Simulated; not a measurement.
# Cu5Ce, PBE: a self-consistent calculation at fixed positions

Program: an electronic-structure code (development build), plane waves with its own PAW datasets. The cell is a known structure type with other elements put in, then strained and with its atoms displaced. It was generated, and needn't be a real material.

## Input

Lengths are in Å, energies in eV and positions fractional. Keys for the starting density, mixing and convergence are left out.

```yaml
crystal:
  lattice:
    - [5.063925, -0.001369, 0.007528]
    - [-2.533148, 4.333434, -0.023886]
    - [0.006163, -0.019019, 4.139602]
  atoms:
    - { symbol: Cu, position: [0.525512, 0.046911, 0.491323] }
    - { symbol: Cu, position: [0.532825, 0.50047, 0.477858] }
    - { symbol: Cu, position: [0.995548, 0.500844, 0.483175] }
    - { symbol: Cu, position: [0.320424, 0.645095, 0.026302] }
    - { symbol: Cu, position: [0.68403, 0.334284, 0.964216] }
    - { symbol: Ce, position: [0.044145, 0.02896, 0.958688] }
kpoints:
  mp_grid: { grid: [4, 4, 4], shift: [0.5, 0.5, 0.5] }
magnetization:
  spin_polarized: false
scf:
  occupations: { method: fermi_dirac }
  lower_state_search: "off"
hamiltonian:
  pseudopotentials: { kind: paw }
  xc: pbe
basis:
  ecutwfc: 420
```

## Result

- Free energy: -39701.4948 eV per cell, -6616.9158 eV per atom (its zero depends on the PAW datasets)
- Energy extrapolated to zero smearing: -39701.3423 eV per cell
- Valence electrons: 107
- k-points at the start of the run: 32
- Spin: not polarised

Electrons near each atom are the smooth valence density's integral over a sphere (radii in Å: Cu 1.40, Ce 1.40). The spheres may overlap, only waves up to 11 Å⁻¹ are summed, and the values aren't ionic charges.

| Atom | Electrons |
|---|---|
| Cu 1 | 18.83 |
| Cu 2 | 18.82 |
| Cu 3 | 18.85 |
| Cu 4 | 18.70 |
| Cu 5 | 18.86 |
| Ce 6 | 9.39 |

Long-wave Fourier components of the smooth valence density, as the integral over the cell of the density times exp(-iG·r), in electrons:

| h k l | d, Å | Re | Im |
|---|---|---|---|
| 1 -1 0 | 4.373 | -26.7 | -5.48 |
| 1 0 0 | 4.371 | -22.8 | 4.67 |
| 0 1 0 | 4.333 | -28.7 | -7.22 |
| 0 0 1 | 4.139 | -9.93 | -2.13 |
| 1 -1 1 | 3.017 | 8.71 | 6.96 |
| 1 0 -1 | 3.009 | 10.7 | -8.97 |
| 0 1 -1 | 3.007 | -1.34 | -1.37 |
| 1 0 1 | 3.002 | 2.13 | -4.83 |
| 1 -1 -1 | 2.995 | 0.00 | 5.58 |
| 0 1 1 | 2.979 | 7.99 | 6.18 |
| 2 -1 0 | 2.532 | 17.1 | 0.54 |
| 1 -2 0 | 2.510 | 17.5 | -5.90 |
| 1 1 0 | 2.508 | 16.7 | 2.74 |
| 2 -2 0 | 2.187 | 26.0 | 0.57 |

This state isn't known to be the ground state. Spin polarisation was switched off, and a magnetic state may lie much lower.
